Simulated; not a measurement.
# Na2Ir2Nd, a composed functional: a self-consistent calculation at fixed positions

Program: an electronic-structure code (development build), plane waves with its own PAW datasets. The cell is a known structure type with other elements put in, at an estimated volume. It was generated, and needn't be a real material.

## Input

Lengths are in Å, energies in eV and positions fractional. Keys for the starting density, mixing and convergence are left out.

```yaml
crystal:
  lattice:
    - [0.0, 4.316113, 0.0]
    - [4.316113, 0.0, 0.0]
    - [2.158056, 2.158056, -5.34328]
  atoms:
    - { symbol: Na, position: [0.375, 0.375, 0.25] }
    - { symbol: Na, position: [0.625, 0.625, 0.75] }
    - { symbol: Ir, position: [0.75, 0.25, 0.5] }
    - { symbol: Ir, position: [0.25, 0.75, 0.5] }
    - { symbol: Nd, position: [0.0, 0.0, 0.0] }
kpoints:
  mp_grid: { grid: [5, 5, 4], shift: [0.0, 0.0, 0.0] }
magnetization:
  spin_polarized: false
scf:
  occupations: { method: tetrahedron }
  lower_state_search: "off"
hamiltonian:
  pseudopotentials: { kind: paw }
  xc:
    exchange: { pbe: { weight: 1.0, kappa: 0.958, mu: 0.2267 } }
    correlation: pbe
basis:
  ecutwfc: 420
```

## Result

- Free energy: -34214.1465 eV per cell, -6842.8293 eV per atom (its zero depends on the PAW datasets)
- Valence electrons: 66
- k-points at the start of the run: 33
- Spin: not polarised

Electrons near each atom are the smooth valence density's integral over a sphere (radii in Å: Na 1.40, Ir 1.40, Nd 1.40). The spheres may overlap, only waves up to 11 Å⁻¹ are summed, and the values aren't ionic charges.

| Atom | Electrons |
|---|---|
| Na 1 | 8.96 |
| Na 2 | 8.96 |
| Ir 3 | 15.79 |
| Ir 4 | 15.79 |
| Nd 5 | 11.44 |

Long-wave Fourier components of the smooth valence density, as its integral over the cell times exp(-iG·r), in electrons:

| h k l | d, Å | Re | Im |
|---|---|---|---|
| 0 0 1 | 5.343 | -18.2 | 0.00 |
| 0 1 0 | 4.002 | -1.63 | 0.00 |
| 1 0 0 | 4.002 | -1.63 | 0.00 |
| 0 1 1 | 4.002 | -1.63 | 0.00 |
| 1 0 1 | 4.002 | -1.63 | 0.00 |
| 1 1 1 | 3.052 | -0.21 | 0.00 |
| 1 -1 0 | 3.052 | -0.22 | 0.00 |
| 0 1 -1 | 2.747 | 14.8 | 0.00 |
| 1 0 -1 | 2.747 | 14.8 | 0.00 |
| 0 1 2 | 2.747 | 14.8 | 0.00 |
| 1 0 2 | 2.747 | 14.8 | 0.00 |
| 0 0 2 | 2.672 | 10.2 | 0.00 |
| 1 1 0 | 2.650 | 22.8 | 0.00 |
| 1 1 2 | 2.650 | 22.8 | 0.00 |

A later search on this cell and these settings reached a state 1.9 meV per atom lower, so the state above isn't the ground state.
